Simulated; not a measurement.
# NdZn, r2SCAN0: a self-consistent calculation at fixed positions

Program: an electronic-structure code (development build), plane waves with its own PAW datasets. The cell matches entry 1538168 of the Crystallography Open Database, at 0.978 times its volume per atom.

## Input

Lengths are in Å, energies in eV and positions fractional. Keys for the starting density, mixing and convergence are left out.

```yaml
crystal:
  lattice:
    - [3.629623, 0.0, 0.0]
    - [0.0, 3.629623, 0.0]
    - [0.0, 0.0, 3.629623]
  atoms:
    - { symbol: Nd, position: [0.0, 0.0, 0.0], spin: 3.0 }
    - { symbol: Zn, position: [0.5, 0.5, 0.5], spin: 0.0 }
kpoints:
  mp_grid: { grid: [3, 3, 3], shift: [0, 0, 0] }
magnetization:
  spin_polarized: true
scf:
  occupations: { method: fermi_dirac, width: 0.1356 }
hamiltonian:
  pseudopotentials: { kind: paw }
  xc: r2scan0
basis:
  ecutwfc: 500
```

## Result

The hybrid ran on the mesh above. Its free energy and density were then corrected to a 5×5×5 mesh, by adding the change that an r2SCAN run showed between the two meshes.

- Free energy: -10668.6528 eV per cell, -5334.3264 eV per atom (its zero depends on the PAW datasets)
- Valence electrons: 26
- Spin: collinear
- Total spin moment of the cell: about 3.7 μB

Electrons near each atom are the smooth valence density's integral over a sphere (radii in Å: Nd 1.40, Zn 1.40). The spheres may overlap, only waves up to 11 Å⁻¹ are summed, and the values aren't ionic charges. The spin moments are the program's own, from other spheres that don't overlap.

| Atom | Electrons | Spin moment, μB |
|---|---|---|
| Nd 1 | 11.56 | 3.21 |
| Zn 2 | 11.21 | 0.01 |

Long-wave Fourier components of the smooth valence density, as its integral over the cell times exp(-iG·r), in electrons:

| h k l | d, Å | Re | Im |
|---|---|---|---|
| 0 0 1 | 3.630 | -1.38 | 0.00 |
| 0 1 0 | 3.630 | -1.38 | 0.00 |
| 1 0 0 | 3.630 | -1.38 | 0.00 |
| 0 1 1 | 2.567 | 12.8 | 0.00 |
| 0 1 -1 | 2.567 | 12.9 | 0.00 |
| 1 0 1 | 2.567 | 12.9 | 0.00 |
| 1 0 -1 | 2.567 | 12.8 | 0.00 |
| 1 1 0 | 2.567 | 12.8 | 0.00 |
| 1 -1 0 | 2.567 | 12.9 | 0.00 |
| 1 1 1 | 2.096 | -3.01 | 0.00 |
| 1 1 -1 | 2.096 | -3.01 | 0.00 |
| 1 -1 1 | 2.096 | -3.02 | 0.00 |
| 1 -1 -1 | 2.096 | -3.01 | 0.00 |
| 0 0 2 | 1.815 | 8.30 | 0.00 |

This state isn't known to be the ground state. A hybrid can settle in a wrong state on a partly filled d or f shell, so these values are doubtful.
